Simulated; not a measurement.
# O3NiGe, r2SCAN with spin-orbit coupling: a self-consistent calculation at fixed positions

Program: an electronic-structure code (development build), plane waves with its own PAW datasets. The cell is a known structure type with other elements put in, at an estimated volume. It was generated, and needn't be a real material.

## Input

Lengths are in Å, energies in eV and positions fractional. Keys for the starting density, mixing and convergence are left out.

```yaml
crystal:
  lattice:
    - [3.690408, 0.0, 0.0]
    - [0.0, 3.690408, 0.0]
    - [0.0, 0.0, 3.690408]
  atoms:
    - { symbol: O, position: [0.5, 0.5, 0.0] }
    - { symbol: O, position: [0.0, 0.5, 0.5] }
    - { symbol: O, position: [0.5, 0.0, 0.5] }
    - { symbol: Ni, position: [0.5, 0.5, 0.5], spin: 2, spin_axis: [0.94142, 0.22444, -0.25171] }
    - { symbol: Ge, position: [0.0, 0.0, 0.0] }
kpoints:
  mp_grid: { grid: [5, 5, 5], shift: [0.5, 0.5, 0.5] }
magnetization:
  noncollinear: true
  spin_orbit: true
scf:
  occupations: { method: gaussian, width: 0.0145 }
hamiltonian:
  pseudopotentials: { kind: paw_fr }
  xc: r2scan
basis:
  ecutwfc: 500
```

## Result

- Free energy: -11844.2252 eV per cell, -2368.8450 eV per atom (its zero depends on the PAW datasets)
- Energy extrapolated to zero smearing: -11844.2244 eV per cell
- Valence electrons: 50
- k-points at the start of the run: 63
- Spin: spinor wavefunctions
- Total spin moment of the cell: about (1.0, 0.2, -0.3) μB

Electrons near each atom are the smooth valence density's integral over a sphere (radii in Å: O 0.95, Ni 1.38, Ge 1.40). The spheres may overlap, only waves up to 11 Å⁻¹ are summed, and the values aren't ionic charges. The spin moments are the program's own, under a smooth weight round each atom that overlaps its neighbours', so an atom can show some of a neighbour's spin and they needn't add up to the total.

| Atom | Electrons | Spin moment (x, y, z), μB |
|---|---|---|
| O 1 | 5.69 | 0.14, 0.03, -0.04 |
| O 2 | 5.69 | 0.14, 0.03, -0.04 |
| O 3 | 5.69 | 0.14, 0.03, -0.04 |
| Ni 4 | 19.25 | 0.85, 0.20, -0.23 |
| Ge 5 | 12.17 | 0.01, 0.00, 0.00 |

Long-wave Fourier components of the smooth valence density, as its integral over the cell times exp(-iG·r), in electrons:

| h k l | d, Å | Re | Im |
|---|---|---|---|
| 0 0 1 | 3.690 | -8.98 | 0.00 |
| 0 1 0 | 3.690 | -8.98 | 0.00 |
| 1 0 0 | 3.690 | -8.98 | 0.00 |
| 0 1 1 | 2.610 | 17.1 | 0.00 |
| 0 1 -1 | 2.610 | 17.1 | 0.00 |
| 1 0 1 | 2.610 | 17.1 | 0.00 |
| 1 0 -1 | 2.610 | 17.1 | 0.00 |
| 1 1 0 | 2.610 | 17.1 | 0.00 |
| 1 -1 0 | 2.610 | 17.1 | 0.00 |
| 1 1 1 | 2.131 | 6.54 | 0.00 |
| 1 1 -1 | 2.131 | 6.54 | 0.00 |
| 1 -1 1 | 2.131 | 6.54 | 0.00 |
| 1 -1 -1 | 2.131 | 6.54 | 0.00 |
| 0 0 2 | 1.845 | 24.5 | 0.00 |

This state isn't known to be the ground state.
